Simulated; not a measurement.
# Br2Zr, HSE06: a self-consistent calculation at fixed positions

Program: an electronic-structure code (development build), plane waves with its own PAW datasets. The cell is a known structure type with other elements put in, then strained and with its atoms displaced. It was generated, and needn't be a real material.

## Input

Lengths are in Å, energies in eV and positions fractional. Keys for the starting density, mixing and convergence are left out.

```yaml
crystal:
  lattice:
    - [3.583091, -0.022391, -0.010605]
    - [-1.810937, 3.063588, 0.003616]
    - [-1.818266, 1.02494, 6.952392]
  atoms:
    - { symbol: Br, position: [0.478408, 0.667263, 0.245891] }
    - { symbol: Zr, position: [0.848806, 0.942656, 0.974868] }
    - { symbol: Br, position: [0.140493, 0.773536, 0.741069] }
kpoints:
  mp_grid: { grid: [4, 4, 2], shift: [0, 0, 0] }
magnetization:
  spin_polarized: false
scf:
  occupations: { method: fermi_dirac, width: 0.0102 }
hamiltonian:
  pseudopotentials: { kind: paw }
  xc: hse06
basis:
  ecutwfc: 420
```

## Result

The hybrid ran on the mesh above. Its free energy and density were then corrected to a 6×6×3 mesh, by adding the change that a PBE run showed between the two meshes.

- Free energy: -9759.0625 eV per cell, -3253.0208 eV per atom (its zero depends on the PAW datasets)
- Valence electrons: 26
- k-points at the start of the run: 20
- Spin: not polarised

Electrons near each atom are the smooth valence density's integral over a sphere (radii in Å: Br 1.40, Zr 1.40). The spheres may overlap, only waves up to 11 Å⁻¹ are summed, and the values aren't ionic charges.

| Atom | Electrons |
|---|---|
| Br 1 | 6.28 |
| Zr 2 | 10.21 |
| Br 3 | 6.32 |

Long-wave Fourier components of the smooth valence density, as its integral over the cell times exp(-iG·r), in electrons:

| h k l | d, Å | Re | Im |
|---|---|---|---|
| 0 0 1 | 6.948 | 9.95 | 1.59 |
| 0 0 2 | 3.474 | -0.55 | 1.62 |
| 1 -1 -1 | 3.075 | 0.68 | 5.78 |
| 1 0 0 | 3.038 | 2.28 | 2.26 |
| 0 1 0 | 3.021 | 4.53 | 7.37 |
| 1 -1 0 | 2.974 | 4.01 | 3.71 |
| 1 0 -1 | 2.952 | 1.96 | -0.28 |
| 0 1 1 | 2.928 | 4.58 | 4.48 |
| 1 -1 -2 | 2.674 | 5.56 | 0.75 |
| 1 0 1 | 2.640 | 3.36 | 8.17 |
| 0 1 -1 | 2.635 | 5.07 | -0.47 |
| 1 -1 1 | 2.486 | 6.61 | 1.28 |
| 1 0 -2 | 2.480 | 4.35 | 4.35 |
| 0 1 2 | 2.461 | 4.46 | -0.51 |

This state isn't known to be the ground state.
